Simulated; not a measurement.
# O2, PBE: a self-consistent calculation at fixed positions

Program: an electronic-structure code (development build), plane waves with its own PAW datasets. The system is an isolated atom, molecule or cluster in a periodic box.

## Input

Lengths are in Å, energies in eV and positions fractional. Keys for the starting density, mixing and convergence are left out.

```yaml
crystal:
  lattice:
    - [9.072282, 0.0, 0.0]
    - [0.0, 6.072941, 0.0]
    - [0.0, 0.0, 10.743601]
  atoms:
    - { symbol: O, position: [0.584037, 0.839423, 0.728345] }
    - { symbol: O, position: [0.530351, 0.715503, 0.585371] }
kpoints:
  mp_grid: { grid: [1, 1, 1], shift: [0.0, 0.0, 0.0] }
magnetization:
  spin_polarized: false
scf:
  occupations: { method: fermi_dirac }
  lower_state_search: "off"
hamiltonian:
  pseudopotentials: { kind: paw }
  xc: pbe
basis:
  ecutwfc: 420
```

## Result

- Free energy: -1125.3295 eV per cell, -562.6648 eV per atom (its zero depends on the PAW datasets)
- Energy extrapolated to zero smearing: -1125.1909 eV per cell
- Valence electrons: 12
- k-points at the start of the run: 1
- Spin: not polarised

Electrons near each atom are the smooth valence density's integral over a sphere (radii in Å: O 0.95). The spheres may overlap, only waves up to 11 Å⁻¹ are summed, and the values aren't ionic charges.

| Atom | Electrons |
|---|---|
| O 1 | 5.06 |
| O 2 | 5.06 |

Long-wave Fourier components of the smooth valence density, as its integral over the cell times exp(-iG·r), in electrons:

| h k l | d, Å | Re | Im |
|---|---|---|---|
| 0 0 1 | 10.744 | -5.80 | 8.76 |
| 1 0 0 | 9.072 | -10.6 | 3.98 |
| 1 0 1 | 6.931 | 2.04 | -8.89 |
| 1 0 -1 | 6.931 | 8.68 | 6.28 |
| 0 1 0 | 6.073 | 1.73 | 9.95 |
| 0 0 2 | 5.372 | -2.60 | -6.15 |
| 0 1 1 | 5.287 | -6.53 | -2.86 |
| 0 1 -1 | 5.287 | 7.66 | -7.25 |
| 1 1 0 | 5.047 | -4.51 | -7.66 |
| 1 -1 0 | 5.047 | 1.89 | 10.0 |
| 1 0 2 | 4.622 | 3.44 | 3.62 |
| 1 0 -2 | 4.622 | 0.31 | -7.63 |
| 1 1 1 | 4.568 | 5.48 | 0.29 |
| 1 1 -1 | 4.568 | -4.42 | 9.06 |

This state isn't known to be the ground state.
